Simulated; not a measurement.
# PbLuAu2, a composed functional: a self-consistent calculation at fixed positions

Program: an electronic-structure code (development build), plane waves with its own PAW datasets. The cell is a known structure type with other elements put in, then strained and with its atoms displaced. It was generated, and needn't be a real material.

## Input

Lengths are in Å, energies in eV and positions fractional. Keys for the starting density, mixing and convergence are left out.

```yaml
crystal:
  lattice:
    - [-0.02068, 3.572161, 3.466595]
    - [3.556532, -0.01304, 3.458955]
    - [3.596328, 3.604317, -0.052836]
  atoms:
    - { symbol: Pb, position: [0.999062, 0.961449, 0.021855] }
    - { symbol: Lu, position: [0.502882, 0.552057, 0.485385] }
    - { symbol: Au, position: [0.290729, 0.229081, 0.252715] }
    - { symbol: Au, position: [0.823693, 0.707827, 0.773232] }
kpoints:
  mp_grid: { grid: [5, 5, 4], shift: [0.5, 0.5, 0.0] }
magnetization:
  spin_polarized: false
scf:
  occupations: { method: fermi_dirac }
  lower_state_search: "off"
hamiltonian:
  pseudopotentials: { kind: paw }
  xc: { exchange: { pbe: 0.62, slater: 0.38 }, correlation: lda }
basis:
  ecutwfc: 420
```

## Result

- Free energy: -52743.0618 eV per cell, -13185.7655 eV per atom (its zero depends on the PAW datasets)
- Energy extrapolated to zero smearing: -52743.0360 eV per cell
- Valence electrons: 77
- k-points at the start of the run: 51
- Spin: not polarised

Electrons near each atom are the smooth valence density's integral over a sphere (radii in Å: Pb 1.40, Lu 1.40, Au 1.40). The spheres may overlap, only waves up to 11 Å⁻¹ are summed, and the values aren't ionic charges.

| Atom | Electrons |
|---|---|
| Pb 1 | 12.12 |
| Lu 2 | 22.86 |
| Au 3 | 17.91 |
| Au 4 | 17.93 |

Long-wave Fourier components of the smooth valence density, as its integral over the cell times exp(-iG·r), in electrons:

| h k l | d, Å | Re | Im |
|---|---|---|---|
| 0 0 1 | 4.154 | -8.32 | -3.34 |
| 1 0 0 | 4.105 | -7.33 | -0.67 |
| 0 1 0 | 4.093 | -11.3 | 8.36 |
| 1 1 1 | 4.072 | -12.4 | 6.74 |
| 1 0 1 | 3.595 | 3.51 | 11.6 |
| 0 1 1 | 3.586 | 0.31 | -6.65 |
| 1 1 0 | 3.489 | -0.29 | 0.04 |
| 1 1 2 | 2.545 | 39.9 | -8.91 |
| 1 -1 0 | 2.532 | 37.1 | -7.07 |
| 1 0 -1 | 2.522 | 40.1 | -6.21 |
| 0 1 -1 | 2.519 | 38.3 | 1.40 |
| 2 1 1 | 2.488 | 36.1 | -14.1 |
| 1 2 1 | 2.480 | 37.4 | -7.12 |
| 1 0 2 | 2.175 | -11.9 | -1.73 |

This state isn't known to be the ground state.
